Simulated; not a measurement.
# Nb4Zr2, PBEsol with spin-orbit coupling: a self-consistent calculation at fixed positions

Program: an electronic-structure code (development build), plane waves with its own PAW datasets. The cell is a known structure type with other elements put in, then strained and with its atoms displaced. It was generated, and needn't be a real material.

## Input

Lengths are in Å, energies in eV and positions fractional. Keys for the starting density, mixing and convergence are left out.

```yaml
crystal:
  lattice:
    - [0.04883, 3.903295, 3.829737]
    - [3.870742, -0.016717, 3.895284]
    - [3.984492, 4.082592, -0.130467]
  atoms:
    - { symbol: Nb, position: [0.597267, 0.613028, 0.684297], spin: 1, spin_axis: [0.69827, 0.71547, -0.02286] }
    - { symbol: Nb, position: [0.130562, 0.567742, 0.658611], spin: 1, spin_axis: [0.69827, 0.71547, -0.02286] }
    - { symbol: Nb, position: [0.613103, 0.627289, 0.135489], spin: 1, spin_axis: [0.69827, 0.71547, -0.02286] }
    - { symbol: Nb, position: [0.616932, 0.147833, 0.619963], spin: 1, spin_axis: [0.69827, 0.71547, -0.02286] }
    - { symbol: Zr, position: [0.942576, 0.000942, 0.036333] }
    - { symbol: Zr, position: [0.310366, 0.228945, 0.254579] }
kpoints:
  mp_grid: { grid: [4, 4, 4], shift: [0.5, 0.5, 0.5] }
magnetization:
  noncollinear: true
  spin_orbit: true
scf:
  occupations: { method: fermi_dirac }
hamiltonian:
  pseudopotentials: { kind: paw_fr }
  xc: pbesol
basis:
  ecutwfc: 420
```

## Result

- Free energy: -26243.3414 eV per cell, -4373.8902 eV per atom (its zero depends on the PAW datasets)
- Energy extrapolated to zero smearing: -26243.2062 eV per cell
- Valence electrons: 76
- k-points at the start of the run: 64
- Spin: spinor wavefunctions, with every site's spin moment under 0.01 μB

Electrons near each atom are the smooth valence density's integral over a sphere (radii in Å: Nb 1.40, Zr 1.40). The spheres may overlap, only waves up to 11 Å⁻¹ are summed, and the values aren't ionic charges.

| Atom | Electrons |
|---|---|
| Nb 1 | 11.58 |
| Nb 2 | 11.61 |
| Nb 3 | 11.52 |
| Nb 4 | 11.61 |
| Zr 5 | 10.00 |
| Zr 6 | 10.03 |

Long-wave Fourier components of the smooth valence density, as its integral over the cell times exp(-iG·r), in electrons:

| h k l | d, Å | Re | Im |
|---|---|---|---|
| 0 0 1 | 4.715 | -1.65 | 5.84 |
| 0 1 0 | 4.538 | -7.32 | 0.83 |
| 1 1 1 | 4.514 | -1.56 | -5.41 |
| 1 0 0 | 4.441 | -10.8 | 6.19 |
| 1 0 1 | 3.995 | 1.66 | 4.09 |
| 1 1 0 | 3.924 | 0.47 | 4.40 |
| 0 1 1 | 3.900 | 0.23 | -2.21 |
| 0 1 -1 | 2.870 | 9.41 | 9.22 |
| 1 1 2 | 2.849 | 11.6 | 0.45 |
| 1 0 -1 | 2.787 | 8.75 | 2.56 |
| 1 2 1 | 2.746 | 9.91 | 4.10 |
| 1 -1 0 | 2.736 | 9.98 | 1.59 |
| 2 1 1 | 2.733 | 8.77 | -1.12 |
| 1 0 2 | 2.465 | 13.7 | 10.7 |

This state isn't known to be the ground state.
